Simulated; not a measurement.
# La4Pd4Sn4, PBE: a self-consistent calculation at fixed positions

Program: an electronic-structure code (development build), plane waves with its own PAW datasets. The cell is a known structure type with other elements put in, at an estimated volume. It was generated, and needn't be a real material.

## Input

Lengths are in Å, energies in eV and positions fractional. Keys for the starting density, mixing and convergence are left out.

```yaml
crystal:
  lattice:
    - [7.597873, 0.0, 0.0]
    - [0.0, 8.03062, 0.0]
    - [0.0, 0.0, 4.743377]
  atoms:
    - { symbol: La, position: [0.48789, 0.20123, 0.75] }
    - { symbol: La, position: [0.51211, 0.79877, 0.25] }
    - { symbol: La, position: [0.01211, 0.70123, 0.25] }
    - { symbol: La, position: [0.98789, 0.29877, 0.75] }
    - { symbol: Pd, position: [0.70069, 0.58502, 0.7559] }
    - { symbol: Pd, position: [0.29931, 0.41498, 0.2559] }
    - { symbol: Pd, position: [0.79931, 0.08502, 0.2559] }
    - { symbol: Pd, position: [0.20069, 0.91498, 0.7559] }
    - { symbol: Sn, position: [0.81342, 0.9132, 0.7533] }
    - { symbol: Sn, position: [0.18658, 0.0868, 0.2533] }
    - { symbol: Sn, position: [0.68658, 0.4132, 0.2533] }
    - { symbol: Sn, position: [0.31342, 0.5868, 0.7533] }
kpoints:
  mp_grid: { grid: [3, 3, 4], shift: [0.0, 0.0, 0.0] }
magnetization:
  spin_polarized: false
scf:
  occupations: { method: fermi_dirac }
  lower_state_search: "off"
hamiltonian:
  pseudopotentials: { kind: paw }
  xc: pbe
basis:
  ecutwfc: 420
```

## Result

- Free energy: -76999.6484 eV per cell, -6416.6374 eV per atom (its zero depends on the PAW datasets)
- Energy extrapolated to zero smearing: -76999.5023 eV per cell
- Valence electrons: 172
- k-points at the start of the run: 12
- Spin: not polarised

Electrons near each atom are the smooth valence density's integral over a sphere (radii in Å: La 1.40, Pd 1.40, Sn 1.40). The spheres may overlap, only waves up to 11 Å⁻¹ are summed, and the values aren't ionic charges.

| Atom | Electrons |
|---|---|
| La 1 | 8.21 |
| La 2 | 8.21 |
| La 3 | 8.21 |
| La 4 | 8.21 |
| Pd 5 | 17.32 |
| Pd 6 | 17.32 |
| Pd 7 | 17.32 |
| Pd 8 | 17.32 |
| Sn 9 | 12.40 |
| Sn 10 | 12.40 |
| Sn 11 | 12.40 |
| Sn 12 | 12.40 |

Long-wave Fourier components of the smooth valence density, as its integral over the cell times exp(-iG·r), in electrons:

| h k l | d, Å | Re | Im |
|---|---|---|---|
| 1 1 0 | 5.519 | 22.6 | 0.00 |
| 1 -1 0 | 5.519 | 22.6 | 0.00 |
| 0 1 1 | 4.084 | -26.8 | 1.52 |
| 0 1 -1 | 4.084 | 26.8 | 1.52 |
| 0 2 0 | 4.015 | 26.1 | 0.00 |
| 2 0 0 | 3.799 | -49.7 | 0.00 |
| 1 1 1 | 3.597 | 14.2 | -1.00 |
| 1 1 -1 | 3.597 | -14.2 | -1.00 |
| 1 -1 1 | 3.597 | 14.2 | -1.00 |
| 1 -1 -1 | 3.597 | -14.2 | -1.00 |
| 1 2 0 | 3.550 | 12.4 | 0.00 |
| 1 -2 0 | 3.550 | -12.4 | 0.00 |
| 2 1 0 | 3.434 | 4.48 | 0.00 |
| 2 -1 0 | 3.434 | -4.48 | 0.00 |

This state isn't known to be the ground state.
